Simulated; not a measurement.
# Hf2Te2Si2ScRh3B, r2SCAN: a self-consistent calculation at fixed positions

Program: an electronic-structure code (development build), plane waves with its own PAW datasets. The cell is a stack of two films. It was generated, and needn't be a real material.

## Input

Lengths are in Å, energies in eV and positions fractional. Keys for the starting density, mixing and convergence are left out.

```yaml
crystal:
  lattice:
    - [4.027733, -0.016448, -0.07305]
    - [-0.016448, 3.989231, 0.086489]
    - [-0.235534, 0.278866, 12.247801]
  atoms:
    - { symbol: Hf, position: [0.62692, 0.481978, 0.216996] }
    - { symbol: Hf, position: [0.106087, 0.999412, 0.541671] }
    - { symbol: Te, position: [0.591189, 0.475019, 0.455784] }
    - { symbol: Te, position: [0.132028, 0.998551, 0.306387] }
    - { symbol: Si, position: [0.630279, 0.997072, 0.073949] }
    - { symbol: Si, position: [0.119013, 0.498434, 0.075816] }
    - { symbol: Sc, position: [0.552096, 0.822282, 0.747968] }
    - { symbol: Rh, position: [0.055383, 0.82534, 0.916909] }
    - { symbol: Rh, position: [0.077043, 0.306158, 0.744169] }
    - { symbol: Rh, position: [0.536986, 0.317726, 0.91846] }
    - { symbol: B, position: [0.058355, 0.322388, 0.91281] }
kpoints:
  mp_grid: { grid: [5, 5, 2], shift: [0.0, 0.5, 0.0] }
magnetization:
  spin_polarized: false
scf:
  occupations: { method: fermi_dirac, width: 0.1132 }
  lower_state_search: "off"
hamiltonian:
  pseudopotentials: { kind: paw }
  xc: r2scan
basis:
  ecutwfc: 500
```

## Result

- Free energy: -68281.0667 eV per cell, -6207.3697 eV per atom (its zero depends on the PAW datasets)
- Energy extrapolated to zero smearing: -68280.9703 eV per cell
- Valence electrons: 157
- k-points at the start of the run: 26
- Spin: not polarised

Electrons near each atom are the smooth valence density's integral over a sphere (radii in Å: Hf 1.40, Te 1.40, Si 1.40, Sc 1.40, Rh 1.40, B 1.15). The spheres may overlap, only waves up to 11 Å⁻¹ are summed, and the values aren't ionic charges.

| Atom | Electrons |
|---|---|
| Hf 1 | 24.12 |
| Hf 2 | 23.84 |
| Te 3 | 14.28 |
| Te 4 | 14.30 |
| Si 5 | 3.56 |
| Si 6 | 3.69 |
| Sc 7 | 9.52 |
| Rh 8 | 16.84 |
| Rh 9 | 16.41 |
| Rh 10 | 16.85 |
| B 11 | 3.74 |

Long-wave Fourier components of the smooth valence density, as its integral over the cell times exp(-iG·r), in electrons:

| h k l | d, Å | Re | Im |
|---|---|---|---|
| 0 0 1 | 12.233 | -2.32 | 4.67 |
| 0 0 2 | 6.116 | -4.36 | 17.3 |
| 0 0 3 | 4.078 | -21.3 | 31.4 |
| 1 0 0 | 4.026 | 5.51 | -5.90 |
| 0 1 0 | 3.986 | -1.20 | -11.2 |
| 1 0 -1 | 3.867 | -26.5 | -7.69 |
| 0 1 1 | 3.840 | -13.1 | 15.8 |
| 1 0 1 | 3.782 | 4.86 | 28.2 |
| 0 1 -1 | 3.742 | -19.9 | -15.8 |
| 1 0 -2 | 3.421 | 5.34 | -7.53 |
| 0 1 2 | 3.409 | 18.1 | 4.18 |
| 1 0 2 | 3.307 | 11.3 | -10.8 |
| 0 1 -2 | 3.274 | 16.6 | 4.60 |
| 0 0 4 | 3.058 | 31.4 | 17.2 |

This state isn't known to be the ground state.
